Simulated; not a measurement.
# Tm3SiMn3Ga2, r2SCAN: a self-consistent calculation at fixed positions

Program: an electronic-structure code (development build), plane waves with its own PAW datasets. The cell is strained, with displaced atoms. It was generated, and needn't be a real material.

## Input

Lengths are in Å, energies in eV and positions fractional. Keys for the starting density, mixing and convergence are left out.

```yaml
crystal:
  lattice:
    - [3.611217, 5.923202, 0.019634]
    - [-3.408304, 5.80605, 0.025981]
    - [-0.003867, 0.016047, 4.294113]
  atoms:
    - { symbol: Tm, position: [0.576565, 0.393727, 0.524302] }
    - { symbol: Tm, position: [0.398226, 0.999105, 0.520793] }
    - { symbol: Tm, position: [0.970824, 0.578528, 0.46988] }
    - { symbol: Si, position: [0.01502, 0.995932, 0.497696] }
    - { symbol: Mn, position: [0.23301, 0.799642, 0.992739] }
    - { symbol: Mn, position: [0.754316, 0.000744, 0.012983] }
    - { symbol: Mn, position: [0.982796, 0.270545, 0.025876] }
    - { symbol: Ga, position: [0.357313, 0.318151, 0.99269] }
    - { symbol: Ga, position: [0.753024, 0.609099, 0.978689] }
kpoints:
  mp_grid: { grid: [3, 3, 4], shift: [0.0, 0.0, 0.0] }
magnetization:
  spin_polarized: false
scf:
  occupations: { method: fermi_dirac, width: 0.0162 }
  lower_state_search: standard
hamiltonian:
  pseudopotentials: { kind: paw }
  xc: r2scan
basis:
  ecutwfc: 500
```

## Result

- Free energy: -58692.5817 eV per cell, -6521.3980 eV per atom (its zero depends on the PAW datasets)
- Energy extrapolated to zero smearing: -58692.5588 eV per cell
- Valence electrons: 144
- k-points at the start of the run: 19
- Spin: not polarised

Electrons near each atom are the smooth valence density's integral over a sphere (radii in Å: Tm 1.40, Si 1.40, Mn 1.40, Ga 1.40). The spheres may overlap, only waves up to 11 Å⁻¹ are summed, and the values aren't ionic charges.

| Atom | Electrons |
|---|---|
| Tm 1 | 20.92 |
| Tm 2 | 20.94 |
| Tm 3 | 21.04 |
| Si 4 | 3.32 |
| Mn 5 | 14.21 |
| Mn 6 | 14.26 |
| Mn 7 | 14.64 |
| Ga 8 | 12.21 |
| Ga 9 | 12.70 |

Long-wave Fourier components of the smooth valence density, as its integral over the cell times exp(-iG·r), in electrons:

| h k l | d, Å | Re | Im |
|---|---|---|---|
| 1 0 0 | 6.113 | -3.24 | 4.85 |
| 0 1 0 | 5.932 | -8.66 | -6.70 |
| 1 1 0 | 5.862 | -12.3 | -3.70 |
| 0 0 1 | 4.294 | 1.03 | 1.20 |
| 1 0 1 | 3.518 | 18.6 | -6.63 |
| 1 0 -1 | 3.510 | 15.8 | 12.2 |
| 1 -1 0 | 3.508 | -15.8 | -29.2 |
| 0 1 1 | 3.488 | 11.4 | 0.46 |
| 1 1 1 | 3.477 | 13.3 | 4.45 |
| 0 1 -1 | 3.469 | 10.7 | -2.07 |
| 2 1 0 | 3.465 | -21.3 | -7.34 |
| 1 1 -1 | 3.451 | 10.1 | -2.10 |
| 1 2 0 | 3.366 | 2.86 | -10.3 |
| 2 0 0 | 3.056 | 7.87 | 17.6 |

This state isn't known to be the ground state.
